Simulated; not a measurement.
# CrF6K2Na, a composed functional +U: a self-consistent calculation at fixed positions

Program: an electronic-structure code (development build), plane waves with its own PAW datasets. The cell is strained, with displaced atoms. It was generated, and needn't be a real material.

## Input

Lengths are in Å, energies in eV and positions fractional. Keys for the starting density, mixing and convergence are left out.

```yaml
crystal:
  lattice:
    - [-0.03087, 3.927328, 4.206248]
    - [4.041999, -0.067345, 4.242723]
    - [3.915366, 3.837171, 0.059288]
  atoms:
    - { symbol: Cr, position: [0.994956, 0.985425, 0.032869] }
    - { symbol: F, position: [0.748427, 0.231895, 0.234137] }
    - { symbol: F, position: [0.24426, 0.765125, 0.220002] }
    - { symbol: F, position: [0.215617, 0.755139, 0.776247] }
    - { symbol: F, position: [0.760167, 0.23812, 0.756861] }
    - { symbol: F, position: [0.214588, 0.238606, 0.767548] }
    - { symbol: F, position: [0.7779, 0.783683, 0.227425] }
    - { symbol: K, position: [0.237206, 0.257058, 0.250592] }
    - { symbol: K, position: [0.771144, 0.735099, 0.741713] }
    - { symbol: Na, position: [0.509863, 0.485794, 0.490283] }
kpoints:
  mp_grid: { grid: [4, 4, 4], shift: [0.5, 0.5, 0.0] }
magnetization:
  spin_polarized: false
scf:
  occupations: { method: fermi_dirac }
  lower_state_search: "off"
hamiltonian:
  pseudopotentials: { kind: paw }
  xc: { exchange: { pbe: 0.68, slater: 0.32 }, correlation: vwn5 }
  hubbard:
    projectors: all-electron-ortho-atomic
    sites: [{ species: Cr, l: d, u_eff: 5.62 }]
basis:
  ecutwfc: 420
```

## Result

- Free energy: -12808.2660 eV per cell, -1280.8266 eV per atom (its zero depends on the PAW datasets)
- Energy extrapolated to zero smearing: -12808.1976 eV per cell
- Valence electrons: 83
- k-points at the start of the run: 32
- Spin: not polarised

Electrons near each atom are the smooth valence density's integral over a sphere (radii in Å: Cr 1.40, F 0.96, K 1.40, Na 1.40). The spheres may overlap, only waves up to 11 Å⁻¹ are summed, and the values aren't ionic charges.

| Atom | Electrons |
|---|---|
| Cr 1 | 15.17 |
| F 2 | 6.80 |
| F 3 | 6.82 |
| F 4 | 6.75 |
| F 5 | 6.75 |
| F 6 | 6.74 |
| F 7 | 6.80 |
| K 8 | 7.84 |
| K 9 | 7.85 |
| Na 10 | 8.82 |

Eigenvalues of the Hubbard occupation matrices (for one spin):

- Cr 1 3d: 0.12 0.20 0.22 0.60 0.99

Long-wave Fourier components of the smooth valence density, as its integral over the cell times exp(-iG·r), in electrons:

| h k l | d, Å | Re | Im |
|---|---|---|---|
| 0 1 0 | 4.743 | 6.57 | 0.14 |
| 1 0 0 | 4.690 | 9.64 | 0.98 |
| 1 1 1 | 4.632 | 8.55 | -1.42 |
| 0 0 1 | 4.545 | 7.73 | -2.51 |
| 1 1 0 | 4.194 | 18.6 | 3.74 |
| 0 1 1 | 3.991 | 18.0 | -0.73 |
| 1 0 1 | 3.914 | 18.0 | -1.08 |
| 1 2 1 | 2.926 | 15.5 | 1.42 |
| 2 1 1 | 2.870 | 15.1 | 1.87 |
| 1 0 -1 | 2.858 | 14.9 | -1.71 |
| 0 1 -1 | 2.852 | 14.5 | 5.38 |
| 1 -1 0 | 2.852 | 14.5 | -1.74 |
| 1 1 2 | 2.740 | 13.9 | -3.41 |
| 1 2 0 | 2.523 | -0.94 | 1.59 |

This state isn't known to be the ground state.
